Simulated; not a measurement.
# Tm2Cs2Fe6Zn2, r2SCAN: a self-consistent calculation at fixed positions

Program: an electronic-structure code (development build), plane waves with its own PAW datasets. The cell is a known structure type with other elements put in, at an estimated volume. It was generated, and needn't be a real material.

## Input

Lengths are in Å, energies in eV and positions fractional. Keys for the starting density, mixing and convergence are left out.

```yaml
crystal:
  lattice:
    - [3.712935, 0.0, 0.0]
    - [1.856467, -7.158527, 0.0]
    - [0.0, 0.0, -9.787165]
  atoms:
    - { symbol: Tm, position: [0.0, 0.0, 0.0] }
    - { symbol: Tm, position: [0.0, 0.0, 0.5] }
    - { symbol: Cs, position: [0.7413, 0.5174, 0.75] }
    - { symbol: Cs, position: [0.2587, 0.4826, 0.25] }
    - { symbol: Fe, position: [0.38229, 0.23542, 0.94409] }
    - { symbol: Fe, position: [0.61771, 0.76458, 0.44409] }
    - { symbol: Fe, position: [0.61771, 0.76458, 0.05591] }
    - { symbol: Fe, position: [0.38229, 0.23542, 0.55591] }
    - { symbol: Fe, position: [0.05456, 0.89088, 0.75] }
    - { symbol: Fe, position: [0.94544, 0.10912, 0.25] }
    - { symbol: Zn, position: [0.45985, 0.0803, 0.75] }
    - { symbol: Zn, position: [0.54015, 0.9197, 0.25] }
kpoints:
  mp_grid: { grid: [5, 3, 2], shift: [0.0, 0.0, 0.5] }
magnetization:
  spin_polarized: false
scf:
  occupations: { method: fermi_dirac }
  lower_state_search: standard
hamiltonian:
  pseudopotentials: { kind: paw }
  xc: r2scan
basis:
  ecutwfc: 500
```

## Result

- Free energy: -70758.1892 eV per cell, -5896.5158 eV per atom (its zero depends on the PAW datasets)
- Energy extrapolated to zero smearing: -70757.4287 eV per cell
- Valence electrons: 184
- k-points at the start of the run: 8
- Spin: not polarised

Electrons near each atom are the smooth valence density's integral over a sphere (radii in Å: Tm 1.40, Cs 1.40, Fe 1.40, Zn 1.40). The spheres may overlap, only waves up to 11 Å⁻¹ are summed, and the values aren't ionic charges.

| Atom | Electrons |
|---|---|
| Tm 1 | 21.34 |
| Tm 2 | 21.34 |
| Cs 3 | 6.70 |
| Cs 4 | 6.70 |
| Fe 5 | 15.57 |
| Fe 6 | 15.57 |
| Fe 7 | 15.57 |
| Fe 8 | 15.57 |
| Fe 9 | 15.62 |
| Fe 10 | 15.62 |
| Zn 11 | 11.97 |
| Zn 12 | 11.97 |

Long-wave Fourier components of the smooth valence density, as its integral over the cell times exp(-iG·r), in electrons:

| h k l | d, Å | Re | Im |
|---|---|---|---|
| 0 1 0 | 7.159 | 76.5 | 0.00 |
| 0 1 1 | 5.778 | 10.6 | 0.00 |
| 0 1 -1 | 5.778 | -10.6 | 0.00 |
| 0 0 2 | 4.894 | 21.6 | 0.00 |
| 0 1 2 | 4.040 | 12.2 | 0.00 |
| 0 1 -2 | 4.040 | 12.2 | 0.00 |
| 1 0 0 | 3.594 | 2.83 | 0.00 |
| 1 1 0 | 3.594 | 2.83 | 0.00 |
| 0 2 0 | 3.579 | 7.95 | 0.00 |
| 1 1 1 | 3.374 | -16.6 | 0.00 |
| 1 1 -1 | 3.374 | 16.6 | 0.00 |
| 1 0 1 | 3.374 | 16.6 | 0.00 |
| 1 0 -1 | 3.374 | -16.6 | 0.00 |
| 0 2 1 | 3.361 | -3.92 | 0.00 |

This state isn't known to be the ground state.
